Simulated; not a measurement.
# Si4Ru4U2, PBE +U: a self-consistent calculation at fixed positions

Program: an electronic-structure code (development build), plane waves with its own PAW datasets. The cell matches entry 1539651 of the Crystallography Open Database, at 1.018 times its volume per atom.

## Input

Lengths are in Å, energies in eV and positions fractional. Keys for the starting density, mixing and convergence are left out.

```yaml
crystal:
  lattice:
    - [-2.08352139, 2.08352139, 4.80839714]
    - [4.16704278, -4.16704278, 9.61679428]
    - [2.08352139, 2.08352139, -4.80839714]
  atoms:
    - { symbol: Si, position: [0.371, 0.1855, 0.0] }
    - { symbol: Si, position: [0.371, 0.6855, 0.0] }
    - { symbol: Si, position: [0.629, 0.3145, 0.0] }
    - { symbol: Si, position: [0.629, 0.8145, 0.0] }
    - { symbol: Ru, position: [0.75, 0.125, 0.5] }
    - { symbol: Ru, position: [0.75, 0.625, 0.5] }
    - { symbol: Ru, position: [0.25, 0.375, 0.5] }
    - { symbol: Ru, position: [0.25, 0.875, 0.5] }
    - { symbol: U, position: [0.0, 0.0, 0.0] }
    - { symbol: U, position: [0.0, 0.5, 0.0] }
kpoints:
  mp_grid: { grid: [5, 3, 6], shift: [0.5, 0.0, 0.5] }
magnetization:
  spin_polarized: true
scf:
  occupations: { method: methfessel_paxton, width: 0.0264 }
hamiltonian:
  pseudopotentials: { kind: paw }
  xc: pbe
  hubbard:
    projectors: atomic
    sites:
      - { species: Ru, l: d, u_eff: 2.87 }
      - { species: U, l: f, u_eff: 3.79 }
basis:
  ecutwfc: 420
```

## Result

- Free energy: -54235.0387 eV per cell, -5423.5039 eV per atom (its zero depends on the PAW datasets)
- Energy extrapolated to zero smearing: -54235.0387 eV per cell
- Valence electrons: 108
- k-points at the start of the run: 45
- Spin: collinear
- Total spin moment of the cell: about 5.4 μB

Electrons near each atom are the smooth valence density's integral over a sphere (radii in Å: Si 1.40, Ru 1.40, U 1.40). The spheres may overlap, only waves up to 11 Å⁻¹ are summed, and the values aren't ionic charges. The spin moments are the program's own, from other spheres that don't overlap.

| Atom | Electrons | Spin moment, μB |
|---|---|---|
| Si 1 | 3.97 | 0.00 |
| Si 2 | 3.97 | 0.00 |
| Si 3 | 3.97 | 0.00 |
| Si 4 | 3.97 | 0.00 |
| Ru 5 | 15.57 | -0.10 |
| Ru 6 | 15.57 | -0.10 |
| Ru 7 | 15.57 | -0.10 |
| Ru 8 | 15.57 | -0.10 |
| U 9 | 10.86 | 2.57 |
| U 10 | 10.86 | 2.57 |

Long-wave Fourier components of the smooth valence density, as the integral over the cell of the density times exp(-iG·r), in electrons:

| h k l | d, Å | Re | Im |
|---|---|---|---|
| 1 2 -1 | 4.808 | -34.0 | 0.00 |
| 0 2 0 | 3.824 | 10.2 | 0.00 |
| 0 2 -1 | 3.824 | 10.2 | 0.00 |
| 1 0 0 | 3.824 | 10.2 | 0.00 |
| 1 0 -1 | 3.824 | 10.2 | 0.00 |
| 0 0 1 | 2.946 | -23.5 | 0.00 |
| 1 -2 0 | 2.946 | -23.5 | 0.00 |
| 2 2 -2 | 2.541 | 9.90 | 0.00 |
| 1 4 -2 | 2.541 | 9.90 | 0.00 |
| 1 4 -1 | 2.541 | 9.90 | 0.00 |
| 2 2 -1 | 2.541 | 9.90 | 0.00 |
| 2 0 -1 | 2.512 | 39.9 | 0.00 |
| 0 4 -1 | 2.512 | 39.9 | 0.00 |
| 1 2 0 | 2.512 | 39.9 | 0.00 |

This state isn't known to be the ground state. An open f shell has many self-consistent states, and a run often ends in a higher one.
